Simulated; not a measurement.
# GeFe, HSE06: a self-consistent calculation at fixed positions

Program: an electronic-structure code (development build), plane waves with its own PAW datasets. The cell is a known structure type with other elements put in, at an estimated volume. It was generated, and needn't be a real material.

## Input

Lengths are in Å, energies in eV and positions fractional. Keys for the starting density, mixing and convergence are left out.

```yaml
crystal:
  lattice:
    - [0.0, 2.525807, 2.525807]
    - [2.525807, 0.0, 2.525807]
    - [2.525807, 2.525807, 0.0]
  atoms:
    - { symbol: Ge, position: [0.0, 0.0, 0.0] }
    - { symbol: Fe, position: [0.5, 0.5, 0.5], spin: 4.0 }
kpoints:
  mp_grid: { grid: [4, 4, 4], shift: [0, 0, 0] }
magnetization:
  spin_polarized: true
scf:
  occupations: { method: fermi_dirac }
hamiltonian:
  pseudopotentials: { kind: paw }
  xc: hse06
basis:
  ecutwfc: 420
```

## Result

The hybrid ran on the mesh above. Its free energy and density were then corrected to a 6×6×6 mesh, by adding the change that a PBE run showed between the two meshes.

- Free energy: -8774.1336 eV per cell, -4387.0668 eV per atom (its zero depends on the PAW datasets)
- Valence electrons: 30
- k-points at the start of the run: 8
- Spin: collinear
- Total spin moment of the cell: about 3.3 μB

Electrons near each atom are the smooth valence density's integral over a sphere (radii in Å: Ge 1.40, Fe 1.40). The spheres may overlap, only waves up to 11 Å⁻¹ are summed, and the values aren't ionic charges. The spin moments are the program's own, from other spheres that don't overlap.

| Atom | Electrons | Spin moment, μB |
|---|---|---|
| Ge 1 | 13.13 | -0.05 |
| Fe 2 | 15.44 | 3.44 |

Long-wave Fourier components of the smooth valence density, as its integral over the cell times exp(-iG·r), in electrons:

| h k l | d, Å | Re | Im |
|---|---|---|---|
| 0 0 1 | 2.917 | -1.63 | 0.00 |
| 0 1 0 | 2.917 | -1.63 | 0.00 |
| 1 0 0 | 2.917 | -1.63 | 0.00 |
| 1 1 1 | 2.917 | -1.63 | 0.00 |
| 0 1 1 | 2.526 | 18.8 | 0.00 |
| 1 0 1 | 2.526 | 18.8 | 0.00 |
| 1 1 0 | 2.526 | 18.8 | 0.00 |
| 0 1 -1 | 1.786 | 14.1 | 0.00 |
| 1 0 -1 | 1.786 | 14.1 | 0.00 |
| 1 1 2 | 1.786 | 14.1 | 0.00 |
| 1 2 1 | 1.786 | 14.1 | 0.00 |
| 1 -1 0 | 1.786 | 14.1 | 0.00 |
| 2 1 1 | 1.786 | 14.1 | 0.00 |
| 0 2 1 | 1.523 | -0.43 | 0.00 |

This state isn't known to be the ground state.
